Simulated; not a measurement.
# Pb2Ti2O6, r2SCAN +U: a self-consistent calculation at fixed positions

Program: an electronic-structure code (development build), plane waves with its own PAW datasets. The cell matches entry 2107529 of the Crystallography Open Database, at 1.042 times its volume per atom.

## Input

Lengths are in Å, energies in eV and positions fractional. Keys for the starting density, mixing and convergence are left out.

```yaml
crystal:
  lattice:
    - [4.01902291, 4.01902291, 0.0]
    - [4.01902291, -4.01902291, 0.0]
    - [0.0, 0.0, 4.01902291]
  atoms:
    - { symbol: Pb, position: [0.0, 0.0, 0.0] }
    - { symbol: Pb, position: [0.5, 0.5, 0.0] }
    - { symbol: Ti, position: [0.0, 0.5, 0.5] }
    - { symbol: Ti, position: [0.5, 0.0, 0.5] }
    - { symbol: O, position: [0.25, 0.75, 0.5] }
    - { symbol: O, position: [0.75, 0.25, 0.5] }
    - { symbol: O, position: [0.25, 0.25, 0.5] }
    - { symbol: O, position: [0.75, 0.75, 0.5] }
    - { symbol: O, position: [0.0, 0.5, 0.0] }
    - { symbol: O, position: [0.5, 0.0, 0.0] }
kpoints:
  mp_grid: { grid: [3, 3, 5], shift: [0.0, 0.0, 0.0] }
magnetization:
  spin_polarized: true
scf:
  occupations: { method: gaussian, width: 0.087 }
hamiltonian:
  pseudopotentials: { kind: paw }
  xc: r2scan
  hubbard:
    projectors: all-electron-ortho-atomic
    sites: [{ species: Ti, l: d, u_eff: 1.62 }]
basis:
  ecutwfc: 500
```

## Result

- Free energy: -32268.5527 eV per cell, -3226.8553 eV per atom (its zero depends on the PAW datasets)
- Energy extrapolated to zero smearing: -32268.5527 eV per cell
- Valence electrons: 88
- k-points at the start of the run: 9
- Spin: collinear, with every site's spin moment under 0.01 μB

Electrons near each atom are the smooth valence density's integral over a sphere (radii in Å: Pb 1.40, Ti 1.40, O 0.95). The spheres may overlap, only waves up to 11 Å⁻¹ are summed, and the values aren't ionic charges.

| Atom | Electrons |
|---|---|
| Pb 1 | 11.73 |
| Pb 2 | 11.73 |
| Ti 3 | 11.47 |
| Ti 4 | 11.47 |
| O 5 | 5.70 |
| O 6 | 5.70 |
| O 7 | 5.70 |
| O 8 | 5.70 |
| O 9 | 5.70 |
| O 10 | 5.70 |

Long-wave Fourier components of the smooth valence density, as its integral over the cell times exp(-iG·r), in electrons:

| h k l | d, Å | Re | Im |
|---|---|---|---|
| 0 0 1 | 4.019 | -8.64 | 0.00 |
| 1 1 0 | 4.019 | -8.64 | 0.00 |
| 1 -1 0 | 4.019 | -8.64 | 0.00 |
| 0 2 0 | 2.842 | 18.8 | 0.00 |
| 1 1 1 | 2.842 | 18.8 | 0.00 |
| 1 1 -1 | 2.842 | 18.8 | 0.00 |
| 1 -1 1 | 2.842 | 18.8 | 0.00 |
| 1 -1 -1 | 2.842 | 18.8 | 0.00 |
| 2 0 0 | 2.842 | 18.8 | 0.00 |
| 0 2 1 | 2.320 | 21.6 | 0.00 |
| 0 2 -1 | 2.320 | 21.6 | 0.00 |
| 2 0 1 | 2.320 | 21.6 | 0.00 |
| 2 0 -1 | 2.320 | 21.6 | 0.00 |
| 0 0 2 | 2.010 | 36.6 | 0.00 |

This state isn't known to be the ground state.
